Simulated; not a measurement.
# S8Lu4Cd2, PBE: a self-consistent calculation at fixed positions

Program: an electronic-structure code (development build), plane waves with its own PAW datasets. The cell is strained, with displaced atoms. It was generated, and needn't be a real material.

## Input

Lengths are in Å, energies in eV and positions fractional. Keys for the starting density, mixing and convergence are left out.

```yaml
crystal:
  lattice:
    - [-0.201626, 5.522929, 5.413542]
    - [5.452155, -0.122952, 5.334868]
    - [5.34125, 5.333351, -0.012048]
  atoms:
    - { symbol: S, position: [0.385948, 0.364116, 0.392344] }
    - { symbol: S, position: [0.366178, 0.895801, 0.8732] }
    - { symbol: S, position: [0.386437, 0.394758, 0.87947] }
    - { symbol: S, position: [0.875675, 0.384463, 0.862433] }
    - { symbol: S, position: [0.862213, 0.363451, 0.377976] }
    - { symbol: S, position: [0.870591, 0.872267, 0.843356] }
    - { symbol: S, position: [0.351812, 0.897685, 0.388061] }
    - { symbol: S, position: [0.903909, 0.870944, 0.353749] }
    - { symbol: Lu, position: [0.632809, 0.624577, 0.608039] }
    - { symbol: Lu, position: [0.119702, 0.608345, 0.680009] }
    - { symbol: Lu, position: [0.618549, 0.596403, 0.134052] }
    - { symbol: Lu, position: [0.626909, 0.094388, 0.632496] }
    - { symbol: Cd, position: [0.994865, 0.955315, 0.021135] }
    - { symbol: Cd, position: [0.254011, 0.194991, 0.299562] }
kpoints:
  mp_grid: { grid: [3, 3, 3], shift: [0.5, 0.0, 0.0] }
magnetization:
  spin_polarized: false
scf:
  occupations: { method: fermi_dirac }
  lower_state_search: "off"
hamiltonian:
  pseudopotentials: { kind: paw }
  xc: pbe
basis:
  ecutwfc: 420
```

## Result

- Free energy: -82672.4153 eV per cell, -5905.1725 eV per atom (its zero depends on the PAW datasets)
- Energy extrapolated to zero smearing: -82672.4152 eV per cell
- Valence electrons: 188
- k-points at the start of the run: 14
- Spin: not polarised

Electrons near each atom are the smooth valence density's integral over a sphere (radii in Å: S 1.32, Lu 1.40, Cd 1.40). The spheres may overlap, only waves up to 11 Å⁻¹ are summed, and the values aren't ionic charges.

| Atom | Electrons |
|---|---|
| S 1 | 5.49 |
| S 2 | 5.45 |
| S 3 | 5.43 |
| S 4 | 5.44 |
| S 5 | 5.42 |
| S 6 | 5.60 |
| S 7 | 6.12 |
| S 8 | 5.66 |
| Lu 9 | 22.82 |
| Lu 10 | 22.95 |
| Lu 11 | 22.84 |
| Lu 12 | 22.94 |
| Cd 13 | 19.13 |
| Cd 14 | 19.37 |

Long-wave Fourier components of the smooth valence density, as its integral over the cell times exp(-iG·r), in electrons:

| h k l | d, Å | Re | Im |
|---|---|---|---|
| 1 0 0 | 6.477 | -12.9 | 14.7 |
| 0 1 0 | 6.353 | -9.17 | 17.5 |
| 0 0 1 | 6.188 | -16.0 | 15.9 |
| 1 1 1 | 6.170 | -13.7 | -11.5 |
| 0 1 1 | 5.490 | -10.3 | 2.33 |
| 1 0 1 | 5.483 | 6.91 | 2.79 |
| 1 1 0 | 5.379 | -1.54 | -0.18 |
| 1 -1 0 | 3.994 | 29.8 | -11.1 |
| 1 0 -1 | 3.874 | 31.1 | -3.65 |
| 2 1 1 | 3.862 | 30.2 | 9.76 |
| 0 1 -1 | 3.818 | 25.0 | 14.2 |
| 1 2 1 | 3.812 | 27.6 | 8.24 |
| 1 1 2 | 3.774 | 27.6 | -17.9 |
| 1 -1 -1 | 3.376 | 39.2 | 41.6 |

This state isn't known to be the ground state.
